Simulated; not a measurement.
# Te4Ag2Ga2, a composed functional: a self-consistent calculation at fixed positions

Program: an electronic-structure code (development build), plane waves with its own PAW datasets. The cell is a known structure type with other elements put in, at an estimated volume. It was generated, and needn't be a real material.

## Input

Lengths are in Å, energies in eV and positions fractional. Keys for the starting density, mixing and convergence are left out.

```yaml
crystal:
  lattice:
    - [3.766827, 0.0, 0.0]
    - [-1.883413, 3.262172, 0.0]
    - [0.0, 0.0, 15.374063]
  atoms:
    - { symbol: Te, position: [0.3333, 0.6667, 0.0804] }
    - { symbol: Te, position: [0.6666, 0.3333, 0.5804] }
    - { symbol: Te, position: [0.3333, 0.6667, 0.4196] }
    - { symbol: Te, position: [0.6667, 0.3334, 0.9196] }
    - { symbol: Ag, position: [0.3333, 0.6667, 0.25] }
    - { symbol: Ag, position: [0.6666, 0.3333, 0.75] }
    - { symbol: Ga, position: [0.0, 0.0, 0.0] }
    - { symbol: Ga, position: [0.0, 0.0, 0.5] }
kpoints:
  mp_grid: { grid: [6, 6, 2], shift: [0.0, 0.0, 0.5] }
magnetization:
  spin_polarized: false
scf:
  occupations: { method: cold, width: 0.0266 }
  lower_state_search: "off"
hamiltonian:
  pseudopotentials: { kind: paw }
  xc: { exchange: r2scan, correlation: pbe }
basis:
  ecutwfc: 500
```

## Result

- Free energy: -50760.0576 eV per cell, -6345.0072 eV per atom (its zero depends on the PAW datasets)
- Energy extrapolated to zero smearing: -50760.0572 eV per cell
- Valence electrons: 128
- k-points at the start of the run: 36
- Spin: not polarised

Electrons near each atom are the smooth valence density's integral over a sphere (radii in Å: Te 1.40, Ag 1.40, Ga 1.40). The spheres may overlap, only waves up to 11 Å⁻¹ are summed, and the values aren't ionic charges.

| Atom | Electrons |
|---|---|
| Te 1 | 14.50 |
| Te 2 | 14.50 |
| Te 3 | 14.50 |
| Te 4 | 14.50 |
| Ag 5 | 18.05 |
| Ag 6 | 18.05 |
| Ga 7 | 12.81 |
| Ga 8 | 12.81 |

Long-wave Fourier components of the smooth valence density, as the integral over the cell of the density times exp(-iG·r), in electrons:

| h k l | d, Å | Re | Im |
|---|---|---|---|
| 0 0 2 | 7.687 | 19.7 | 0.00 |
| 0 0 4 | 3.844 | 29.8 | 0.00 |
| 0 1 0 | 3.262 | -14.5 | 0.00 |
| 1 0 0 | 3.262 | -14.5 | -0.01 |
| 1 -1 0 | 3.262 | -14.5 | -0.01 |
| 0 1 1 | 3.191 | 39.5 | 0.00 |
| 0 1 -1 | 3.191 | -39.6 | 0.01 |
| 1 0 1 | 3.191 | -39.5 | -0.01 |
| 1 0 -1 | 3.191 | 39.6 | 0.01 |
| 1 -1 1 | 3.191 | 39.5 | 0.01 |
| 1 -1 -1 | 3.191 | -39.5 | -0.01 |
| 0 1 2 | 3.003 | 20.9 | 0.00 |
| 0 1 -2 | 3.003 | 20.9 | 0.01 |
| 1 0 2 | 3.003 | 20.9 | 0.01 |

This state isn't known to be the ground state.
